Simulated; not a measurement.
# Pd2Ta2Cu2Se10, r2SCAN: a self-consistent calculation at fixed positions

Program: an electronic-structure code (development build), plane waves with its own PAW datasets. The cell is a crystal's, with a point defect. It was generated, and needn't be a real material.

## Input

Lengths are in Å, energies in eV and positions fractional. Keys for the starting density, mixing and convergence are left out.

```yaml
crystal:
  lattice:
    - [5.881028, -0.039871, -0.176996]
    - [-0.046336, 6.809292, 0.016254]
    - [-2.047668, 0.03185, 8.356305]
  atoms:
    - { symbol: Pd, position: [0.508673, 0.996655, 0.4976] }
    - { symbol: Pd, position: [0.499244, 0.510524, 0.498679] }
    - { symbol: Ta, position: [0.104491, 0.241734, 0.614613] }
    - { symbol: Cu, position: [0.88392, 0.744977, 0.383261] }
    - { symbol: Se, position: [0.72234, 0.242735, 0.639405] }
    - { symbol: Se, position: [0.275101, 0.754778, 0.363574] }
    - { symbol: Se, position: [0.707263, 0.253131, 0.889849] }
    - { symbol: Se, position: [0.290154, 0.736724, 0.108827] }
    - { symbol: Se, position: [0.038699, 0.759989, 0.657698] }
    - { symbol: Se, position: [0.968002, 0.25521, 0.343452] }
    - { symbol: Se, position: [0.325808, 0.990192, 0.71629] }
    - { symbol: Se, position: [0.688276, 0.484012, 0.285043] }
    - { symbol: Se, position: [0.6993, 0.013736, 0.293766] }
    - { symbol: Se, position: [0.311056, 0.511814, 0.713792] }
    - { symbol: Ta, position: [0.257415, 0.272906, 0.048159] }
    - { symbol: Cu, position: [0.747174, 0.750812, 0.948243] }
kpoints:
  mp_grid: { grid: [3, 3, 2], shift: [0.5, 0.5, 0.0] }
magnetization:
  spin_polarized: false
scf:
  occupations: { method: fermi_dirac }
  lower_state_search: "off"
hamiltonian:
  pseudopotentials: { kind: paw }
  xc: r2scan
basis:
  ecutwfc: 500
```

## Result

- Free energy: -101892.1834 eV per cell, -6368.2615 eV per atom (its zero depends on the PAW datasets)
- Energy extrapolated to zero smearing: -101892.0150 eV per cell
- Valence electrons: 260
- k-points at the start of the run: 10
- Spin: not polarised

Electrons near each atom are the smooth valence density's integral over a sphere (radii in Å: Pd 1.40, Ta 1.40, Cu 1.40, Se 1.40). The spheres may overlap, only waves up to 11 Å⁻¹ are summed, and the values aren't ionic charges.

| Atom | Electrons |
|---|---|
| Pd 1 | 17.89 |
| Pd 2 | 17.75 |
| Ta 3 | 12.15 |
| Cu 4 | 19.31 |
| Se 5 | 15.88 |
| Se 6 | 15.69 |
| Se 7 | 15.12 |
| Se 8 | 15.06 |
| Se 9 | 15.36 |
| Se 10 | 15.66 |
| Se 11 | 15.66 |
| Se 12 | 15.48 |
| Se 13 | 15.52 |
| Se 14 | 15.56 |
| Ta 15 | 10.61 |
| Cu 16 | 17.86 |

Long-wave Fourier components of the smooth valence density, as its integral over the cell times exp(-iG·r), in electrons:

| h k l | d, Å | Re | Im |
|---|---|---|---|
| 0 0 1 | 8.291 | -54.4 | -1.95 |
| 0 1 0 | 6.809 | -1.41 | 14.3 |
| 1 0 0 | 5.670 | -16.8 | 13.3 |
| 1 0 -1 | 5.400 | -18.5 | 6.88 |
| 0 1 1 | 5.272 | 17.3 | 3.63 |
| 0 1 -1 | 5.251 | -25.0 | -2.56 |
| 1 -1 0 | 4.383 | -18.0 | -1.13 |
| 1 1 0 | 4.331 | 18.6 | 7.51 |
| 1 -1 -1 | 4.260 | -0.73 | 4.31 |
| 1 1 -1 | 4.202 | 1.17 | -2.16 |
| 1 0 1 | 4.188 | 20.6 | -3.19 |
| 0 0 2 | 4.145 | -3.48 | 14.6 |
| 1 0 -2 | 3.876 | 36.3 | 1.54 |
| 1 -1 1 | 3.578 | 25.0 | 1.52 |

This state isn't known to be the ground state.
